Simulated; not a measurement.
# Ca3V2O8, a composed functional: a self-consistent calculation at fixed positions

Program: an electronic-structure code (development build), plane waves with its own PAW datasets. The cell is strained, with displaced atoms. It was generated, and needn't be a real material.

## Input

Lengths are in Å, energies in eV and positions fractional. Keys for the starting density, mixing and convergence are left out.

```yaml
crystal:
  lattice:
    - [4.902991, 2.7605754, -0.00432541]
    - [4.84879993, -2.66410346, -0.00350886]
    - [3.23640073, 0.03291377, -6.2683064]
  atoms:
    - { symbol: Ca, position: [0.00050356, 0.00062596, 0.9986865] }
    - { symbol: Ca, position: [0.79619311, 0.80194888, 0.60235364] }
    - { symbol: Ca, position: [0.19587183, 0.20163087, 0.40470976] }
    - { symbol: V, position: [0.58977959, 0.59626882, 0.21424714] }
    - { symbol: V, position: [0.40677536, 0.41117702, 0.78525864] }
    - { symbol: O, position: [0.73352852, 0.73316779, 0.29141643] }
    - { symbol: O, position: [0.2675789, 0.26445543, 0.71007184] }
    - { symbol: O, position: [0.67684881, 0.6753716, 0.95672671] }
    - { symbol: O, position: [0.32076748, 0.32523938, 0.04029195] }
    - { symbol: O, position: [0.78446318, 0.24962053, 0.69530869] }
    - { symbol: O, position: [0.75039279, 0.21044831, 0.31021227] }
    - { symbol: O, position: [0.21235189, 0.74989064, 0.30424936] }
    - { symbol: O, position: [0.25293627, 0.78671857, 0.69792525] }
kpoints:
  mp_grid: { grid: [4, 4, 3], shift: [0.5, 0.0, 0.5] }
magnetization:
  spin_polarized: false
scf:
  occupations: { method: fermi_dirac, width: 0.0401 }
  lower_state_search: "off"
hamiltonian:
  pseudopotentials: { kind: paw }
  xc: { exchange: { rpw86: 0.29, pbe: 0.71 }, correlation: vwn5 }
basis:
  ecutwfc: 420
```

## Result

- Free energy: -16052.2332 eV per cell, -1234.7872 eV per atom (its zero depends on the PAW datasets)
- Energy extrapolated to zero smearing: -16052.2332 eV per cell
- Valence electrons: 104
- k-points at the start of the run: 24
- Spin: not polarised

Electrons near each atom are the smooth valence density's integral over a sphere (radii in Å: Ca 1.40, V 1.40, O 0.95). The spheres may overlap, only waves up to 11 Å⁻¹ are summed, and the values aren't ionic charges.

| Atom | Electrons |
|---|---|
| Ca 1 | 8.45 |
| Ca 2 | 8.48 |
| Ca 3 | 8.46 |
| V 4 | 15.02 |
| V 5 | 15.20 |
| O 6 | 5.78 |
| O 7 | 5.77 |
| O 8 | 5.84 |
| O 9 | 5.85 |
| O 10 | 5.75 |
| O 11 | 5.74 |
| O 12 | 5.75 |
| O 13 | 5.78 |

Long-wave Fourier components of the smooth valence density, as its integral over the cell times exp(-iG·r), in electrons:

| h k l | d, Å | Re | Im |
|---|---|---|---|
| 0 0 1 | 6.266 | 0.12 | 0.59 |
| 1 1 1 | 4.717 | -10.5 | 0.08 |
| 1 0 0 | 4.633 | -8.79 | -0.09 |
| 0 1 0 | 4.561 | -8.54 | 0.32 |
| 1 1 0 | 4.330 | 7.63 | -0.28 |
| 1 0 1 | 4.260 | 5.56 | -0.60 |
| 0 1 1 | 4.202 | 5.51 | 0.45 |
| 1 1 2 | 3.381 | -13.0 | 0.34 |
| 1 0 -1 | 3.352 | -14.6 | -0.09 |
| 0 1 -1 | 3.325 | -15.0 | 0.48 |
| 0 0 2 | 3.133 | -20.2 | 0.46 |
| 1 1 -1 | 2.979 | 19.6 | -0.02 |
| 1 0 2 | 2.954 | 19.9 | 0.33 |
| 0 1 2 | 2.934 | 19.8 | -1.18 |

This state isn't known to be the ground state.
